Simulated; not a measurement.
# K2O2, r2SCAN: a self-consistent calculation at fixed positions

Program: an electronic-structure code (development build), plane waves with its own PAW datasets. The cell is a known structure type with other elements put in, then strained and with its atoms displaced. It was generated, and needn't be a real material.

## Input

Lengths are in Å, energies in eV and positions fractional. Keys for the starting density, mixing and convergence are left out.

```yaml
crystal:
  lattice:
    - [-2.068061, 3.479208, 2.956566]
    - [4.159543, 0.028603, -0.017379]
    - [2.116232, 3.512631, -2.962266]
  atoms:
    - { symbol: K, position: [0.254094, 0.998932, 0.228198] }
    - { symbol: K, position: [0.711451, 0.007224, 0.740486] }
    - { symbol: O, position: [0.348434, 0.383122, 0.626166] }
    - { symbol: O, position: [0.644212, 0.607641, 0.398603] }
kpoints:
  mp_grid: { grid: [4, 5, 4], shift: [0.0, 0.0, 0.5] }
magnetization:
  spin_polarized: false
scf:
  occupations: { method: fermi_dirac, width: 0.015 }
  lower_state_search: "off"
hamiltonian:
  pseudopotentials: { kind: paw }
  xc: r2scan
basis:
  ecutwfc: 500
```

## Result

- Free energy: -4221.3789 eV per cell, -1055.3447 eV per atom (its zero depends on the PAW datasets)
- Energy extrapolated to zero smearing: -4221.3789 eV per cell
- Valence electrons: 30
- k-points at the start of the run: 40
- Spin: not polarised

Electrons near each atom are the smooth valence density's integral over a sphere (radii in Å: K 1.40, O 0.95). The spheres may overlap, only waves up to 11 Å⁻¹ are summed, and the values aren't ionic charges.

| Atom | Electrons |
|---|---|
| K 1 | 7.85 |
| K 2 | 7.88 |
| O 3 | 5.56 |
| O 4 | 5.56 |

Long-wave Fourier components of the smooth valence density, as the integral over the cell of the density times exp(-iG·r), in electrons:

| h k l | d, Å | Re | Im |
|---|---|---|---|
| 0 0 1 | 4.513 | -7.73 | 0.71 |
| 1 0 0 | 4.506 | -8.27 | -0.33 |
| 0 1 1 | 3.596 | 10.7 | -0.42 |
| 1 -1 0 | 3.553 | 7.82 | -0.29 |
| 1 0 1 | 3.496 | -1.69 | -2.85 |
| 1 -1 -1 | 3.413 | 5.43 | -0.08 |
| 0 1 0 | 3.386 | 3.96 | -0.42 |
| 1 0 -1 | 2.951 | 8.76 | 0.00 |
| 0 1 2 | 2.457 | -13.4 | -0.73 |
| 1 1 1 | 2.445 | -12.4 | -1.39 |
| 2 -1 0 | 2.427 | -10.4 | -1.84 |
| 1 -1 1 | 2.420 | -14.1 | -1.24 |
| 1 -1 -2 | 2.290 | 0.98 | -0.24 |
| 2 -1 -1 | 2.277 | -4.75 | -0.55 |

This state isn't known to be the ground state.
